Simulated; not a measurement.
# S2, PBE: a self-consistent calculation at fixed positions

Program: an electronic-structure code (development build), plane waves with its own PAW datasets. The cell is a known structure type with other elements put in, at an estimated volume. It was generated, and needn't be a real material.

## Input

Lengths are in Å, energies in eV and positions fractional. Keys for the starting density, mixing and convergence are left out.

```yaml
crystal:
  lattice:
    - [3.092957, 0.0, 0.0]
    - [-1.546479, 2.678584, 0.0]
    - [0.0, 0.0, 4.92822]
  atoms:
    - { symbol: S, position: [0.33333, 0.66667, 0.25] }
    - { symbol: S, position: [0.66666, 0.33333, 0.75] }
kpoints:
  mp_grid: { grid: [7, 7, 4], shift: [0.0, 0.0, 0.0] }
magnetization:
  spin_polarized: false
scf:
  occupations: { method: fermi_dirac }
  lower_state_search: "off"
hamiltonian:
  pseudopotentials: { kind: paw }
  xc: pbe
basis:
  ecutwfc: 420
```

## Result

- Free energy: -1801.2245 eV per cell, -900.6122 eV per atom (its zero depends on the PAW datasets)
- Energy extrapolated to zero smearing: -1801.1867 eV per cell
- Valence electrons: 12
- k-points at the start of the run: 24
- Spin: not polarised

Electrons near each atom are the smooth valence density's integral over a sphere (radii in Å: S 1.32). The spheres may overlap, only waves up to 11 Å⁻¹ are summed, and the values aren't ionic charges.

| Atom | Electrons |
|---|---|
| S 1 | 4.77 |
| S 2 | 4.77 |

Long-wave Fourier components of the smooth valence density, as its integral over the cell times exp(-iG·r), in electrons:

| h k l | d, Å | Re | Im |
|---|---|---|---|
| 0 1 0 | 2.679 | -1.95 | 0.00 |
| 1 0 0 | 2.679 | -1.95 | 0.00 |
| 1 -1 0 | 2.679 | -1.95 | 0.00 |
| 0 0 2 | 2.464 | -3.22 | 0.00 |
| 0 1 1 | 2.353 | 2.43 | 0.00 |
| 0 1 -1 | 2.353 | -2.43 | 0.00 |
| 1 0 1 | 2.353 | -2.43 | 0.00 |
| 1 0 -1 | 2.353 | 2.43 | 0.00 |
| 1 -1 1 | 2.353 | 2.43 | 0.00 |
| 1 -1 -1 | 2.353 | -2.43 | 0.00 |
| 0 1 2 | 1.813 | 0.46 | 0.00 |
| 0 1 -2 | 1.813 | 0.46 | 0.00 |
| 1 0 2 | 1.813 | 0.46 | 0.00 |
| 1 0 -2 | 1.813 | 0.46 | 0.00 |

This state isn't known to be the ground state.
